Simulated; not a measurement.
# AgSbLi2, PBE: a self-consistent calculation at fixed positions

Program: an electronic-structure code (development build), plane waves with its own PAW datasets. The cell is a known structure type with other elements put in, at an estimated volume. It was generated, and needn't be a real material.

## Input

Lengths are in Å, energies in eV and positions fractional. Keys for the starting density, mixing and convergence are left out.

```yaml
crystal:
  lattice:
    - [0.0, 3.303976, 3.303976]
    - [3.303976, 0.0, 3.303976]
    - [3.303976, 3.303976, 0.0]
  atoms:
    - { symbol: Ag, position: [0.75, 0.75, 0.75] }
    - { symbol: Sb, position: [0.0, 0.0, 0.0] }
    - { symbol: Li, position: [0.5, 0.5, 0.5] }
    - { symbol: Li, position: [0.25, 0.25, 0.25] }
kpoints:
  mp_grid: { grid: [5, 5, 5], shift: [0.0, 0.0, 0.0] }
magnetization:
  spin_polarized: false
scf:
  occupations: { method: fermi_dirac }
  lower_state_search: "off"
hamiltonian:
  pseudopotentials: { kind: paw }
  xc: pbe
basis:
  ecutwfc: 420
```

## Result

- Free energy: -14486.2115 eV per cell, -3621.5529 eV per atom (its zero depends on the PAW datasets)
- Energy extrapolated to zero smearing: -14486.2079 eV per cell
- Valence electrons: 40
- k-points at the start of the run: 10
- Spin: not polarised

Electrons near each atom are the smooth valence density's integral over a sphere (radii in Å: Ag 1.40, Sb 1.40, Li 1.40). The spheres may overlap, only waves up to 11 Å⁻¹ are summed, and the values aren't ionic charges.

| Atom | Electrons |
|---|---|
| Ag 1 | 18.09 |
| Sb 2 | 13.20 |
| Li 3 | 2.58 |
| Li 4 | 2.68 |

Long-wave Fourier components of the smooth valence density, as its integral over the cell times exp(-iG·r), in electrons:

| h k l | d, Å | Re | Im |
|---|---|---|---|
| 0 0 1 | 3.815 | 8.54 | 12.5 |
| 0 1 0 | 3.815 | 8.54 | 12.5 |
| 1 0 0 | 3.815 | 8.54 | 12.5 |
| 1 1 1 | 3.815 | 8.54 | -12.5 |
| 0 1 1 | 3.304 | -3.88 | 0.00 |
| 1 0 1 | 3.304 | -3.88 | 0.00 |
| 1 1 0 | 3.304 | -3.88 | 0.00 |
| 0 1 -1 | 2.336 | 20.2 | 0.00 |
| 1 0 -1 | 2.336 | 20.2 | 0.00 |
| 1 1 2 | 2.336 | 20.2 | 0.00 |
| 1 2 1 | 2.336 | 20.2 | 0.00 |
| 1 -1 0 | 2.336 | 20.2 | 0.00 |
| 2 1 1 | 2.336 | 20.2 | 0.00 |
| 0 1 2 | 1.992 | 4.29 | -6.80 |

This state isn't known to be the ground state.
